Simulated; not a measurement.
# F4Cu4O4H4, PBE: a self-consistent calculation at fixed positions

Program: an electronic-structure code (development build), plane waves with its own PAW datasets. The cell is strained, with displaced atoms. It was generated, and needn't be a real material.

## Input

Lengths are in Å, energies in eV and positions fractional. Keys for the starting density, mixing and convergence are left out.

```yaml
crystal:
  lattice:
    - [5.236602, -0.00229, 0.001119]
    - [-0.002755, 6.316427, 0.001802]
    - [-1.949437, 0.002174, 4.628305]
  atoms:
    - { symbol: F, position: [0.377085, 0.390656, 0.739991] }
    - { symbol: F, position: [0.133782, 0.887758, 0.263528] }
    - { symbol: F, position: [0.628384, 0.61074, 0.26023] }
    - { symbol: F, position: [0.874167, 0.119715, 0.742016] }
    - { symbol: Cu, position: [0.256234, 0.123679, 0.977244] }
    - { symbol: Cu, position: [0.24535, 0.62071, 0.001303] }
    - { symbol: Cu, position: [0.744384, 0.871996, 0.009376] }
    - { symbol: Cu, position: [0.759366, 0.370657, 0.983846] }
    - { symbol: O, position: [0.158342, 0.373364, 0.171612] }
    - { symbol: O, position: [0.341217, 0.858916, 0.814958] }
    - { symbol: O, position: [0.834072, 0.639758, 0.82197] }
    - { symbol: O, position: [0.64853, 0.140179, 0.182641] }
    - { symbol: H, position: [0.210697, 0.3745, 0.377442] }
    - { symbol: H, position: [0.292298, 0.870524, 0.610147] }
    - { symbol: H, position: [0.793788, 0.642224, 0.619487] }
    - { symbol: H, position: [0.701815, 0.132698, 0.389569] }
kpoints:
  mp_grid: { grid: [4, 3, 4], shift: [0.5, 0.0, 0.5] }
magnetization:
  spin_polarized: false
scf:
  occupations: { method: fermi_dirac }
  lower_state_search: "off"
hamiltonian:
  pseudopotentials: { kind: paw }
  xc: pbe
basis:
  ecutwfc: 420
```

## Result

- Free energy: -32063.1286 eV per cell, -2003.9455 eV per atom (its zero depends on the PAW datasets)
- Energy extrapolated to zero smearing: -32062.9796 eV per cell
- Valence electrons: 132
- k-points at the start of the run: 24
- Spin: not polarised

Electrons near each atom are the smooth valence density's integral over a sphere (radii in Å: F 0.96, Cu 1.40, O 0.95, H 0.66). The spheres may overlap, only waves up to 11 Å⁻¹ are summed, and the values aren't ionic charges.

| Atom | Electrons |
|---|---|
| F 1 | 6.71 |
| F 2 | 6.70 |
| F 3 | 6.70 |
| F 4 | 6.72 |
| Cu 5 | 19.06 |
| Cu 6 | 19.11 |
| Cu 7 | 19.00 |
| Cu 8 | 19.08 |
| O 9 | 5.88 |
| O 10 | 5.88 |
| O 11 | 5.88 |
| O 12 | 5.87 |
| H 13 | 1.07 |
| H 14 | 1.07 |
| H 15 | 1.09 |
| H 16 | 1.05 |

Long-wave Fourier components of the smooth valence density, as its integral over the cell times exp(-iG·r), in electrons:

| h k l | d, Å | Re | Im |
|---|---|---|---|
| 0 1 0 | 6.316 | -0.82 | -0.13 |
| 1 0 0 | 4.826 | -0.54 | -0.15 |
| 0 0 1 | 4.629 | 71.7 | 3.03 |
| 1 0 -1 | 4.269 | -0.81 | -0.16 |
| 1 -1 0 | 3.836 | 3.10 | 0.35 |
| 1 1 0 | 3.834 | 3.66 | -0.29 |
| 0 1 1 | 3.735 | 3.53 | -0.38 |
| 0 1 -1 | 3.732 | -4.98 | -0.36 |
| 1 -1 -1 | 3.539 | -5.32 | 0.76 |
| 1 1 -1 | 3.535 | -7.43 | -0.17 |
| 0 2 0 | 3.158 | 0.12 | 0.00 |
| 1 0 1 | 2.836 | 1.31 | 0.28 |
| 1 -2 0 | 2.643 | 24.7 | -3.77 |
| 1 2 0 | 2.642 | -24.9 | -2.68 |

This state isn't known to be the ground state.
